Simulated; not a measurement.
# BO6Li2Cd2, PBE: a self-consistent calculation at fixed positions

Program: an electronic-structure code (development build), plane waves with its own PAW datasets. The cell is a crystal's, with a point defect. It was generated, and needn't be a real material.

## Input

Lengths are in Å, energies in eV and positions fractional. Keys for the starting density, mixing and convergence are left out.

```yaml
crystal:
  lattice:
    - [1.995212, 4.020966, 2.521527]
    - [6.055613, 0.066608, -0.03851]
    - [0.0018, 0.150328, -5.101774]
  atoms:
    - { symbol: B, position: [0.200697, 0.735102, 0.928309] }
    - { symbol: O, position: [0.361223, 0.828343, 0.84723] }
    - { symbol: O, position: [0.653385, 0.168281, 0.159721] }
    - { symbol: O, position: [0.283997, 0.697208, 0.236583] }
    - { symbol: O, position: [0.732752, 0.295475, 0.794528] }
    - { symbol: Li, position: [0.424896, 0.330919, 0.365816] }
    - { symbol: Li, position: [0.560187, 0.676478, 0.635889] }
    - { symbol: Cd, position: [0.158771, 0.234308, 0.737674] }
    - { symbol: Cd, position: [0.826705, 0.771634, 0.24871] }
    - { symbol: O, position: [0.050096, 0.316057, 0.295636] }
    - { symbol: O, position: [0.971082, 0.665722, 0.728556] }
kpoints:
  mp_grid: { grid: [5, 4, 4], shift: [0.0, 0.0, 0.5] }
magnetization:
  spin_polarized: false
scf:
  occupations: { method: fermi_dirac }
  lower_state_search: "off"
hamiltonian:
  pseudopotentials: { kind: paw }
  xc: pbe
basis:
  ecutwfc: 420
```

## Result

- Free energy: -20475.9903 eV per cell, -1861.4537 eV per atom (its zero depends on the PAW datasets)
- Energy extrapolated to zero smearing: -20475.8484 eV per cell
- Valence electrons: 85
- k-points at the start of the run: 40
- Spin: not polarised

Electrons near each atom are the smooth valence density's integral over a sphere (radii in Å: B 1.15, O 0.95, Li 1.40, Cd 1.40). The spheres may overlap, only waves up to 11 Å⁻¹ are summed, and the values aren't ionic charges.

| Atom | Electrons |
|---|---|
| B 1 | 5.26 |
| O 2 | 5.90 |
| O 3 | 5.41 |
| O 4 | 5.82 |
| O 5 | 5.37 |
| Li 6 | 3.89 |
| Li 7 | 4.08 |
| Cd 8 | 18.82 |
| Cd 9 | 18.79 |
| O 10 | 5.44 |
| O 11 | 5.85 |

Long-wave Fourier components of the smooth valence density, as its integral over the cell times exp(-iG·r), in electrons:

| h k l | d, Å | Re | Im |
|---|---|---|---|
| 0 1 0 | 5.414 | -1.53 | 1.92 |
| 0 0 1 | 4.389 | 3.12 | 0.59 |
| 1 1 0 | 4.312 | -16.0 | -0.40 |
| 1 0 -1 | 4.259 | -24.6 | -0.97 |
| 1 0 0 | 4.072 | 14.5 | -1.55 |
| 0 1 1 | 3.883 | 24.5 | 1.76 |
| 1 1 -1 | 3.827 | -15.6 | 0.85 |
| 0 1 -1 | 3.076 | -14.2 | 3.17 |
| 1 -1 -1 | 3.013 | -8.80 | 0.92 |
| 1 2 0 | 2.943 | -13.9 | 0.53 |
| 1 -1 0 | 2.721 | 7.50 | 2.67 |
| 0 2 0 | 2.707 | -43.2 | -0.23 |
| 1 1 1 | 2.643 | 24.2 | 1.28 |
| 0 2 1 | 2.591 | 2.92 | -0.10 |

This state isn't known to be the ground state.
